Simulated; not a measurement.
# S6Ag2Br2Sb4, PBE: a self-consistent calculation at fixed positions

Program: an electronic-structure code (development build), plane waves with its own PAW datasets. The cell is a known structure type with other elements put in, then strained and with its atoms displaced. It was generated, and needn't be a real material.

## Input

Lengths are in Å, energies in eV and positions fractional. Keys for the starting density, mixing and convergence are left out.

```yaml
crystal:
  lattice:
    - [7.69511, 0.010679, -0.010773]
    - [0.0055, 3.970774, -0.001278]
    - [-2.461535, -0.006764, 10.42554]
  atoms:
    - { symbol: S, position: [0.02477, 0.243501, 0.144823] }
    - { symbol: S, position: [0.972476, 0.752094, 0.849565] }
    - { symbol: Ag, position: [0.03304, 0.270934, 0.391377] }
    - { symbol: Ag, position: [0.928397, 0.810681, 0.586027] }
    - { symbol: S, position: [0.677613, 0.272137, 0.582678] }
    - { symbol: S, position: [0.328429, 0.752919, 0.41152] }
    - { symbol: S, position: [0.19081, 0.204463, 0.665399] }
    - { symbol: S, position: [0.837145, 0.71828, 0.352034] }
    - { symbol: Br, position: [0.608557, 0.294988, 0.91449] }
    - { symbol: Br, position: [0.427935, 0.745039, 0.102059] }
    - { symbol: Sb, position: [0.522176, 0.254769, 0.343113] }
    - { symbol: Sb, position: [0.453798, 0.738839, 0.643295] }
    - { symbol: Sb, position: [0.219688, 0.254619, 0.955696] }
    - { symbol: Sb, position: [0.807099, 0.744589, 0.092234] }
kpoints:
  mp_grid: { grid: [3, 5, 2], shift: [0.5, 0.5, 0.0] }
magnetization:
  spin_polarized: false
scf:
  occupations: { method: fermi_dirac }
  lower_state_search: "off"
hamiltonian:
  pseudopotentials: { kind: paw }
  xc: pbe
basis:
  ecutwfc: 420
```

## Result

- Free energy: -52099.4318 eV per cell, -3721.3880 eV per atom (its zero depends on the PAW datasets)
- Energy extrapolated to zero smearing: -52099.4273 eV per cell
- Valence electrons: 148
- k-points at the start of the run: 16
- Spin: not polarised

Electrons near each atom are the smooth valence density's integral over a sphere (radii in Å: S 1.32, Ag 1.40, Br 1.40, Sb 1.40). The spheres may overlap, only waves up to 11 Å⁻¹ are summed, and the values aren't ionic charges.

| Atom | Electrons |
|---|---|
| S 1 | 5.34 |
| S 2 | 5.12 |
| Ag 3 | 18.10 |
| Ag 4 | 18.03 |
| S 5 | 5.28 |
| S 6 | 5.33 |
| S 7 | 5.18 |
| S 8 | 5.41 |
| Br 9 | 6.10 |
| Br 10 | 6.16 |
| Sb 11 | 12.87 |
| Sb 12 | 12.89 |
| Sb 13 | 12.82 |
| Sb 14 | 12.92 |

Long-wave Fourier components of the smooth valence density, as its integral over the cell times exp(-iG·r), in electrons:

| h k l | d, Å | Re | Im |
|---|---|---|---|
| 0 0 1 | 10.422 | -19.3 | -6.85 |
| 1 0 0 | 7.487 | 14.4 | 2.45 |
| 1 0 -1 | 6.881 | -12.8 | -0.69 |
| 1 0 1 | 5.507 | 0.32 | -6.38 |
| 0 0 2 | 5.211 | 20.8 | -3.60 |
| 1 0 -2 | 4.833 | -2.34 | -2.25 |
| 0 1 0 | 3.971 | 0.60 | -0.71 |
| 1 0 2 | 3.877 | 24.4 | 0.98 |
| 2 0 -1 | 3.815 | -30.2 | -1.09 |
| 2 0 0 | 3.743 | 25.0 | 11.4 |
| 0 1 -1 | 3.711 | 12.3 | -7.17 |
| 0 1 1 | 3.710 | -19.7 | 1.48 |
| 1 1 0 | 3.512 | -15.5 | 0.18 |
| 1 -1 0 | 3.504 | 25.2 | 0.39 |

This state isn't known to be the ground state.
